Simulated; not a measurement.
# Ge6Mn6Lu, PBE: a self-consistent calculation at fixed positions

Program: an electronic-structure code (development build), plane waves with its own PAW datasets. The cell is a crystal's, with a point defect. It was generated, and needn't be a real material.

## Input

Lengths are in Å, energies in eV and positions fractional. Keys for the starting density, mixing and convergence are left out.

```yaml
crystal:
  lattice:
    - [5.254028, -0.002225, 0.001116]
    - [-2.628941, 4.548708, -0.00119]
    - [0.001742, -0.00114, 8.196423]
  atoms:
    - { symbol: Ge, position: [0.008752, 0.006117, 0.99725] }
    - { symbol: Mn, position: [0.519173, 0.017363, 0.25049] }
    - { symbol: Mn, position: [0.506327, 0.488783, 0.243995] }
    - { symbol: Mn, position: [0.994673, 0.480027, 0.253534] }
    - { symbol: Mn, position: [0.995264, 0.486819, 0.746341] }
    - { symbol: Mn, position: [0.50326, 0.51242, 0.752592] }
    - { symbol: Mn, position: [0.509422, 0.003244, 0.75723] }
    - { symbol: Ge, position: [0.341319, 0.683237, 0.497925] }
    - { symbol: Ge, position: [0.638095, 0.327853, 0.48762] }
    - { symbol: Ge, position: [0.343893, 0.694439, 0.003307] }
    - { symbol: Lu, position: [0.665268, 0.327919, 0.996908] }
    - { symbol: Ge, position: [0.972879, 0.98456, 0.330319] }
    - { symbol: Ge, position: [0.003347, 0.013944, 0.659487] }
kpoints:
  mp_grid: { grid: [4, 4, 3], shift: [0.5, 0.5, 0.5] }
magnetization:
  spin_polarized: false
scf:
  occupations: { method: fermi_dirac }
  lower_state_search: "off"
hamiltonian:
  pseudopotentials: { kind: paw }
  xc: pbe
basis:
  ecutwfc: 420
```

## Result

- Free energy: -63891.9217 eV per cell, -4914.7632 eV per atom (its zero depends on the PAW datasets)
- Energy extrapolated to zero smearing: -63891.5766 eV per cell
- Valence electrons: 199
- k-points at the start of the run: 24
- Spin: not polarised

Electrons near each atom are the smooth valence density's integral over a sphere (radii in Å: Ge 1.40, Mn 1.40, Lu 1.40). The spheres may overlap, only waves up to 11 Å⁻¹ are summed, and the values aren't ionic charges.

| Atom | Electrons |
|---|---|
| Ge 1 | 12.70 |
| Mn 2 | 14.92 |
| Mn 3 | 14.83 |
| Mn 4 | 14.78 |
| Mn 5 | 14.72 |
| Mn 6 | 14.72 |
| Mn 7 | 14.80 |
| Ge 8 | 13.04 |
| Ge 9 | 13.11 |
| Ge 10 | 13.24 |
| Lu 11 | 23.57 |
| Ge 12 | 12.96 |
| Ge 13 | 12.90 |

Long-wave Fourier components of the smooth valence density, as its integral over the cell times exp(-iG·r), in electrons:

| h k l | d, Å | Re | Im |
|---|---|---|---|
| 0 0 1 | 8.196 | 10.8 | -1.23 |
| 1 -1 0 | 4.551 | -18.9 | -6.22 |
| 1 0 0 | 4.548 | -21.4 | 12.3 |
| 0 1 0 | 4.548 | -14.4 | -11.6 |
| 0 0 2 | 4.098 | -19.0 | 2.71 |
| 1 -1 1 | 3.980 | -8.36 | -7.82 |
| 1 -1 -1 | 3.978 | -4.42 | -8.25 |
| 1 0 1 | 3.977 | -2.17 | 7.88 |
| 0 1 -1 | 3.977 | -1.58 | -8.06 |
| 1 0 -1 | 3.976 | -7.96 | 6.93 |
| 0 1 1 | 3.976 | -4.96 | -7.64 |
| 1 -1 2 | 3.046 | -0.23 | -12.6 |
| 0 1 -2 | 3.045 | 0.95 | -3.02 |
| 1 0 2 | 3.045 | -7.76 | -0.76 |

This state isn't known to be the ground state.
